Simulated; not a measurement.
# AgO2In, PBEsol: a self-consistent calculation at fixed positions

Program: an electronic-structure code (development build), plane waves with its own PAW datasets. The cell is strained, with displaced atoms. It was generated, and needn't be a real material.

## Input

Lengths are in Å, energies in eV and positions fractional. Keys for the starting density, mixing and convergence are left out.

```yaml
crystal:
  lattice:
    - [1.6604, 2.805953, -0.095012]
    - [-1.648444, 2.79905, -0.037336]
    - [-0.114744, -2.015071, 6.213149]
  atoms:
    - { symbol: Ag, position: [0.996105, 0.996093, 0.995556] }
    - { symbol: O, position: [0.114446, 0.097291, 0.3279] }
    - { symbol: O, position: [0.904007, 0.886662, 0.667054] }
    - { symbol: In, position: [0.502434, 0.505219, 0.501015] }
kpoints:
  mp_grid: { grid: [6, 6, 3], shift: [0.5, 0.5, 0.5] }
magnetization:
  spin_polarized: false
scf:
  occupations: { method: gaussian, width: 0.1385 }
  lower_state_search: "off"
hamiltonian:
  pseudopotentials: { kind: paw }
  xc: pbesol
basis:
  ecutwfc: 420
```

## Result

- Free energy: -14168.4480 eV per cell, -3542.1120 eV per atom (its zero depends on the PAW datasets)
- Energy extrapolated to zero smearing: -14168.4480 eV per cell
- Valence electrons: 44
- k-points at the start of the run: 54
- Spin: not polarised

Electrons near each atom are the smooth valence density's integral over a sphere (radii in Å: Ag 1.40, O 0.95, In 1.40). The spheres may overlap, only waves up to 11 Å⁻¹ are summed, and the values aren't ionic charges.

| Atom | Electrons |
|---|---|
| Ag 1 | 18.16 |
| O 2 | 5.68 |
| O 3 | 5.70 |
| In 4 | 11.77 |

Long-wave Fourier components of the smooth valence density, as the integral over the cell of the density times exp(-iG·r), in electrons:

| h k l | d, Å | Re | Im |
|---|---|---|---|
| 0 0 1 | 6.161 | 0.52 | 0.45 |
| 0 0 2 | 3.080 | 15.8 | 0.48 |
| 0 1 0 | 2.814 | 11.6 | 0.87 |
| 1 0 0 | 2.795 | 11.6 | 0.01 |
| 1 1 -1 | 2.788 | 11.0 | 0.40 |
| 1 0 -1 | 2.768 | 20.1 | -0.21 |
| 0 1 -1 | 2.713 | 19.8 | -0.17 |
| 1 1 0 | 2.645 | 20.1 | 0.22 |
| 1 1 -2 | 2.446 | 9.56 | -0.01 |
| 0 1 1 | 2.429 | 9.73 | -0.15 |
| 1 0 1 | 2.370 | 9.48 | 0.70 |
| 1 0 -2 | 2.320 | -2.55 | 0.30 |
| 0 1 -2 | 2.247 | -2.48 | -0.32 |
| 1 1 1 | 2.183 | -2.59 | 0.97 |

This state isn't known to be the ground state.
